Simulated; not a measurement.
# Zr4S4Ge4, a composed functional: a self-consistent calculation at fixed positions

Program: an electronic-structure code (development build), plane waves with its own PAW datasets. The cell is a slab in vacuum. It was generated, and needn't be a real material.

## Input

Lengths are in Å, energies in eV and positions fractional. Keys for the starting density, mixing and convergence are left out.

```yaml
crystal:
  lattice:
    - [8.131744, 0.0, 0.0]
    - [-0.077332, -3.535229, 0.0]
    - [0.0, 0.0, 15.532354]
  atoms:
    - { symbol: Zr, position: [0.282273, 0.495096, 0.053759] }
    - { symbol: Zr, position: [0.259542, 0.417504, 0.298305] }
    - { symbol: Zr, position: [0.713733, 0.923885, 0.171357] }
    - { symbol: Zr, position: [0.708549, 0.931185, 0.419221] }
    - { symbol: S, position: [0.629055, 0.469678, 0.051563] }
    - { symbol: S, position: [0.605984, 0.496957, 0.303719] }
    - { symbol: S, position: [0.373772, 0.9879, 0.180599] }
    - { symbol: S, position: [0.356418, 0.88492, 0.421344] }
    - { symbol: Ge, position: [0.991551, 0.963656, 0.059667] }
    - { symbol: Ge, position: [0.975779, 0.915188, 0.302188] }
    - { symbol: Ge, position: [0.999983, 0.449866, 0.182859] }
    - { symbol: Ge, position: [0.983341, 0.382206, 0.402112] }
kpoints:
  mp_grid: { grid: [3, 5, 1], shift: [0.0, 0.0, 0.0] }
magnetization:
  spin_polarized: false
scf:
  occupations: { method: fermi_dirac }
  lower_state_search: "off"
hamiltonian:
  pseudopotentials: { kind: paw }
  xc: { exchange: { b88: 0.76, pbe: 0.24 }, correlation: lyp }
basis:
  ecutwfc: 420
```

## Result

- Free energy: -37613.1026 eV per cell, -3134.4252 eV per atom (its zero depends on the PAW datasets)
- Energy extrapolated to zero smearing: -37612.9852 eV per cell
- Valence electrons: 128
- k-points at the start of the run: 8
- Spin: not polarised

Electrons near each atom are the smooth valence density's integral over a sphere (radii in Å: Zr 1.40, S 1.32, Ge 1.40). The spheres may overlap, only waves up to 11 Å⁻¹ are summed, and the values aren't ionic charges.

| Atom | Electrons |
|---|---|
| Zr 1 | 9.84 |
| Zr 2 | 10.02 |
| Zr 3 | 9.96 |
| Zr 4 | 9.96 |
| S 5 | 5.30 |
| S 6 | 5.45 |
| S 7 | 5.46 |
| S 8 | 5.27 |
| Ge 9 | 12.90 |
| Ge 10 | 13.46 |
| Ge 11 | 13.24 |
| Ge 12 | 13.20 |

Long-wave Fourier components of the smooth valence density, as the integral over the cell of the density times exp(-iG·r), in electrons:

| h k l | d, Å | Re | Im |
|---|---|---|---|
| 0 0 1 | 15.532 | 6.53 | -84.8 |
| 1 0 0 | 8.130 | 29.5 | 2.81 |
| 0 0 2 | 7.766 | -6.19 | 1.70 |
| 1 0 1 | 7.203 | 3.70 | -28.1 |
| 1 0 -1 | 7.203 | -0.92 | 15.0 |
| 1 0 2 | 5.616 | -6.82 | 1.93 |
| 1 0 -2 | 5.616 | -3.19 | -1.45 |
| 0 0 3 | 5.178 | 11.2 | -27.6 |
| 1 0 3 | 4.367 | 10.6 | -15.8 |
| 1 0 -3 | 4.367 | 1.06 | -3.79 |
| 2 0 0 | 4.065 | 15.1 | 3.56 |
| 2 0 1 | 3.933 | 3.51 | -13.7 |
| 2 0 -1 | 3.933 | -1.49 | 9.73 |
| 0 0 4 | 3.883 | -8.89 | -4.71 |

This state isn't known to be the ground state.
